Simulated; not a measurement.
# DyO6C3As3, PBE: a self-consistent calculation at fixed positions

Program: an electronic-structure code (development build), plane waves with its own PAW datasets. The cell is disordered. It was generated, and needn't be a real material.

## Input

Lengths are in Å, energies in eV and positions fractional. Keys for the starting density, mixing and convergence are left out.

```yaml
crystal:
  lattice:
    - [5.642736, 1.390246, 0.059712]
    - [0.092021, 5.657766, 0.963133]
    - [0.160437, -0.37456, 5.468221]
  atoms:
    - { symbol: Dy, position: [0.957506, 0.302767, 0.036893] }
    - { symbol: O, position: [0.952258, 0.599783, 0.423263] }
    - { symbol: O, position: [0.123361, 0.793648, 0.168277] }
    - { symbol: O, position: [0.492492, 0.814444, 0.938316] }
    - { symbol: O, position: [0.364718, 0.508971, 0.084223] }
    - { symbol: O, position: [0.785653, 0.874057, 0.084875] }
    - { symbol: O, position: [0.284212, 0.61626, 0.681907] }
    - { symbol: C, position: [0.552822, 0.357156, 0.391293] }
    - { symbol: C, position: [0.673931, 0.649565, 0.657432] }
    - { symbol: C, position: [0.229776, 0.976483, 0.695191] }
    - { symbol: As, position: [0.436947, 0.982878, 0.31137] }
    - { symbol: As, position: [0.846529, 0.994372, 0.530574] }
    - { symbol: As, position: [0.483511, 0.218354, 0.807815] }
kpoints:
  mp_grid: { grid: [3, 3, 4], shift: [0.0, 0.0, 0.5] }
magnetization:
  spin_polarized: false
scf:
  occupations: { method: fermi_dirac }
  lower_state_search: "off"
hamiltonian:
  pseudopotentials: { kind: paw }
  xc: pbe
basis:
  ecutwfc: 420
```

## Result

- Free energy: -29296.2583 eV per cell, -2253.5583 eV per atom (its zero depends on the PAW datasets)
- Energy extrapolated to zero smearing: -29295.7488 eV per cell
- Valence electrons: 113
- k-points at the start of the run: 18
- Spin: not polarised

Electrons near each atom are the smooth valence density's integral over a sphere (radii in Å: Dy 1.40, O 0.95, C 1.06, As 1.40). The spheres may overlap, only waves up to 11 Å⁻¹ are summed, and the values aren't ionic charges.

| Atom | Electrons |
|---|---|
| Dy 1 | 17.67 |
| O 2 | 5.31 |
| O 3 | 5.27 |
| O 4 | 5.36 |
| O 5 | 5.30 |
| O 6 | 5.34 |
| O 7 | 5.31 |
| C 8 | 3.16 |
| C 9 | 3.06 |
| C 10 | 3.20 |
| As 11 | 13.70 |
| As 12 | 13.75 |
| As 13 | 13.79 |

Long-wave Fourier components of the smooth valence density, as its integral over the cell times exp(-iG·r), in electrons:

| h k l | d, Å | Re | Im |
|---|---|---|---|
| 1 0 0 | 5.623 | -5.33 | 2.88 |
| 0 1 0 | 5.526 | 15.6 | -4.83 |
| 0 0 1 | 5.456 | 7.83 | -3.29 |
| 1 1 0 | 4.558 | -3.80 | 6.97 |
| 0 1 1 | 4.088 | -4.35 | -16.5 |
| 1 0 -1 | 3.922 | 1.49 | 3.39 |
| 1 0 1 | 3.909 | 1.53 | -14.5 |
| 0 1 -1 | 3.705 | -18.7 | -7.90 |
| 1 1 1 | 3.641 | -10.9 | -8.58 |
| 1 -1 0 | 3.522 | -12.1 | 7.58 |
| 1 1 -1 | 3.370 | 6.86 | -21.0 |
| 1 -1 -1 | 3.050 | -6.80 | 1.44 |
| 1 -1 1 | 2.876 | -3.35 | 19.1 |
| 2 0 0 | 2.811 | 20.9 | 26.5 |

This state isn't known to be the ground state.
